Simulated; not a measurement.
# W4Zr2, r2SCAN: a self-consistent calculation at fixed positions

Program: an electronic-structure code (development build), plane waves with its own PAW datasets. The cell is a known structure type with other elements put in, at an estimated volume. It was generated, and needn't be a real material.

## Input

Lengths are in Å, energies in eV and positions fractional. Keys for the starting density, mixing and convergence are left out.

```yaml
crystal:
  lattice:
    - [0.0, 3.712063, 3.712063]
    - [3.712063, 0.0, 3.712063]
    - [3.712063, 3.712063, 0.0]
  atoms:
    - { symbol: W, position: [0.625, 0.625, 0.625] }
    - { symbol: W, position: [0.125, 0.625, 0.625] }
    - { symbol: W, position: [0.625, 0.625, 0.125] }
    - { symbol: W, position: [0.625, 0.125, 0.625] }
    - { symbol: Zr, position: [0.0, 0.0, 0.0] }
    - { symbol: Zr, position: [0.25, 0.25, 0.25] }
kpoints:
  mp_grid: { grid: [4, 4, 4], shift: [0.0, 0.0, 0.0] }
magnetization:
  spin_polarized: false
scf:
  occupations: { method: fermi_dirac }
  lower_state_search: "off"
hamiltonian:
  pseudopotentials: { kind: paw }
  xc: r2scan
basis:
  ecutwfc: 500
```

## Result

- Free energy: -49979.6711 eV per cell, -8329.9452 eV per atom (its zero depends on the PAW datasets)
- Energy extrapolated to zero smearing: -49979.6496 eV per cell
- Valence electrons: 80
- k-points at the start of the run: 8
- Spin: not polarised

Electrons near each atom are the smooth valence density's integral over a sphere (radii in Å: W 1.40, Zr 1.40). The spheres may overlap, only waves up to 11 Å⁻¹ are summed, and the values aren't ionic charges.

| Atom | Electrons |
|---|---|
| W 1 | 12.92 |
| W 2 | 12.92 |
| W 3 | 12.92 |
| W 4 | 12.92 |
| Zr 5 | 10.11 |
| Zr 6 | 10.11 |

Long-wave Fourier components of the smooth valence density, as its integral over the cell times exp(-iG·r), in electrons:

| h k l | d, Å | Re | Im |
|---|---|---|---|
| 0 1 0 | 4.286 | -5.99 | 5.99 |
| 1 0 0 | 4.286 | -5.99 | 5.99 |
| 1 1 1 | 4.286 | -5.99 | -5.99 |
| 0 0 1 | 4.286 | -5.99 | 5.99 |
| 1 -1 0 | 2.625 | 9.93 | 0.00 |
| 0 1 -1 | 2.625 | 9.93 | 0.00 |
| 1 0 -1 | 2.625 | 9.93 | 0.00 |
| 1 2 1 | 2.625 | 9.93 | 0.00 |
| 2 1 1 | 2.625 | 9.93 | 0.00 |
| 1 1 2 | 2.625 | 9.93 | 0.00 |
| 0 2 1 | 2.239 | 10.6 | 10.6 |
| 1 2 0 | 2.239 | 10.6 | 10.6 |
| 1 -1 1 | 2.239 | 10.6 | -10.6 |
| 1 -1 -1 | 2.239 | 10.6 | 10.6 |

This state isn't known to be the ground state.
